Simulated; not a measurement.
# Ca2Sb2Cu2, r2SCAN: a self-consistent calculation at fixed positions

Program: an electronic-structure code (development build), plane waves with its own PAW datasets. The cell is strained, with displaced atoms. It was generated, and needn't be a real material.

## Input

Lengths are in Å, energies in eV and positions fractional. Keys for the starting density, mixing and convergence are left out.

```yaml
crystal:
  lattice:
    - [4.586635, 0.038948, -0.03432]
    - [-2.259587, 3.896534, 0.003294]
    - [-0.062811, -0.029303, 8.328333]
  atoms:
    - { symbol: Ca, position: [0.997549, 0.000141, 0.987974] }
    - { symbol: Ca, position: [0.993866, 0.021495, 0.496033] }
    - { symbol: Sb, position: [0.299314, 0.652643, 0.752708] }
    - { symbol: Sb, position: [0.65563, 0.326412, 0.240551] }
    - { symbol: Cu, position: [0.340357, 0.68461, 0.245179] }
    - { symbol: Cu, position: [0.668877, 0.354026, 0.750408] }
kpoints:
  mp_grid: { grid: [5, 5, 2], shift: [0.0, 0.5, 0.5] }
magnetization:
  spin_polarized: false
scf:
  occupations: { method: fermi_dirac, width: 0.011 }
  lower_state_search: "off"
hamiltonian:
  pseudopotentials: { kind: paw }
  xc: r2scan
basis:
  ecutwfc: 500
```

## Result

- Free energy: -29908.5693 eV per cell, -4984.7616 eV per atom (its zero depends on the PAW datasets)
- Energy extrapolated to zero smearing: -29908.5693 eV per cell
- Valence electrons: 88
- k-points at the start of the run: 25
- Spin: not polarised

Electrons near each atom are the smooth valence density's integral over a sphere (radii in Å: Ca 1.40, Sb 1.40, Cu 1.40). The spheres may overlap, only waves up to 11 Å⁻¹ are summed, and the values aren't ionic charges.

| Atom | Electrons |
|---|---|
| Ca 1 | 8.34 |
| Ca 2 | 8.30 |
| Sb 3 | 13.30 |
| Sb 4 | 13.27 |
| Cu 5 | 18.48 |
| Cu 6 | 18.48 |

Long-wave Fourier components of the smooth valence density, as the integral over the cell of the density times exp(-iG·r), in electrons:

| h k l | d, Å | Re | Im |
|---|---|---|---|
| 0 0 1 | 8.328 | 1.65 | 0.47 |
| 0 0 2 | 4.164 | -41.2 | -0.44 |
| 1 0 0 | 3.987 | -12.5 | -0.51 |
| 1 -1 0 | 3.928 | -13.8 | -1.04 |
| 0 1 0 | 3.916 | -14.1 | 0.33 |
| 1 0 -1 | 3.619 | 7.96 | -3.90 |
| 1 0 1 | 3.573 | -9.35 | 3.52 |
| 1 -1 -1 | 3.566 | -10.9 | -2.58 |
| 0 1 -1 | 3.553 | -9.92 | 4.96 |
| 1 -1 1 | 3.540 | 9.75 | 0.52 |
| 0 1 1 | 3.534 | 8.87 | -3.24 |
| 1 0 -2 | 2.904 | 32.6 | -1.06 |
| 1 -1 -2 | 2.871 | 33.8 | 1.12 |
| 0 1 -2 | 2.862 | 34.0 | -3.61 |

This state isn't known to be the ground state.
